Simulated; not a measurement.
# Pd3O6Ag6, a composed functional: a self-consistent calculation at fixed positions

Program: an electronic-structure code (development build), plane waves with its own PAW datasets. The cell is a slab in vacuum. It was generated, and needn't be a real material.

## Input

Lengths are in Å, energies in eV and positions fractional. Keys for the starting density, mixing and convergence are left out.

```yaml
crystal:
  lattice:
    - [4.771749, 0.0, 0.0]
    - [0.144989, -3.110576, 0.0]
    - [0.0, 0.0, 30.13770216]
  atoms:
    - { symbol: Pd, position: [0.759675, 0.243087, 0.33589402] }
    - { symbol: Pd, position: [0.293625, 0.775527, 0.50090672] }
    - { symbol: Pd, position: [0.827985, 0.227901, 0.67225973] }
    - { symbol: O, position: [0.774264, 0.747233, 0.3828141] }
    - { symbol: O, position: [0.298076, 0.214192, 0.55150769] }
    - { symbol: O, position: [0.794335, 0.693422, 0.71728717] }
    - { symbol: O, position: [0.766103, 0.727001, 0.29016101] }
    - { symbol: O, position: [0.276363, 0.260974, 0.45979417] }
    - { symbol: O, position: [0.788353, 0.687658, 0.62623153] }
    - { symbol: Ag, position: [0.267439, 0.777157, 0.38027978] }
    - { symbol: Ag, position: [0.821463, 0.208773, 0.54912456] }
    - { symbol: Ag, position: [0.330113, 0.733218, 0.71796125] }
    - { symbol: Ag, position: [0.233504, 0.761876, 0.28203876] }
    - { symbol: Ag, position: [0.784909, 0.21836, 0.45317937] }
    - { symbol: Ag, position: [0.322108, 0.73985, 0.6238745] }
kpoints:
  mp_grid: { grid: [4, 6, 1], shift: [0.0, 0.5, 0.0] }
magnetization:
  spin_polarized: false
scf:
  occupations: { method: fermi_dirac }
hamiltonian:
  pseudopotentials: { kind: paw }
  xc:
    exchange: { pbe: { weight: 1.0, kappa: 1.251, mu: 0.2674 } }
    correlation: { pbe: { weight: 1.0, beta: 0.0717 } }
efield:
  axis: 3
  dipole_correction: true
basis:
  ecutwfc: 420
```

## Result

- Free energy: -70266.5711 eV per cell, -4684.4381 eV per atom (its zero depends on the PAW datasets)
- Energy extrapolated to zero smearing: -70266.5391 eV per cell
- Valence electrons: 204
- k-points at the start of the run: 12
- Spin: not polarised

Electrons near each atom are the smooth valence density's integral over a sphere (radii in Å: Pd 1.40, O 0.95, Ag 1.40). The spheres may overlap, only waves up to 11 Å⁻¹ are summed, and the values aren't ionic charges.

| Atom | Electrons |
|---|---|
| Pd 1 | 17.36 |
| Pd 2 | 17.48 |
| Pd 3 | 17.43 |
| O 4 | 5.54 |
| O 5 | 5.52 |
| O 6 | 5.55 |
| O 7 | 5.53 |
| O 8 | 5.60 |
| O 9 | 5.56 |
| Ag 10 | 17.86 |
| Ag 11 | 17.87 |
| Ag 12 | 17.88 |
| Ag 13 | 17.84 |
| Ag 14 | 17.87 |
| Ag 15 | 17.89 |

Long-wave Fourier components of the smooth valence density, as its integral over the cell times exp(-iG·r), in electrons:

| h k l | d, Å | Re | Im |
|---|---|---|---|
| 0 0 1 | 30.138 | -129 | 1.89 |
| 0 0 2 | 15.069 | -2.86 | 0.01 |
| 0 0 3 | 10.046 | 47.0 | -3.16 |
| 0 0 4 | 7.534 | 3.32 | 2.63 |
| 0 0 5 | 6.027 | -40.6 | 1.25 |
| 0 0 6 | 5.023 | 17.0 | -3.62 |
| 1 0 0 | 4.767 | 1.19 | -5.62 |
| 1 0 1 | 4.708 | -2.69 | -5.59 |
| 1 0 -1 | 4.708 | -0.81 | 5.01 |
| 1 0 2 | 4.545 | 0.03 | 5.81 |
| 1 0 -2 | 4.545 | 3.22 | 2.67 |
| 1 0 3 | 4.306 | 4.26 | 11.2 |
| 1 0 -3 | 4.306 | -3.67 | 2.23 |
| 0 0 7 | 4.305 | 9.44 | 2.14 |

This state isn't known to be the ground state.
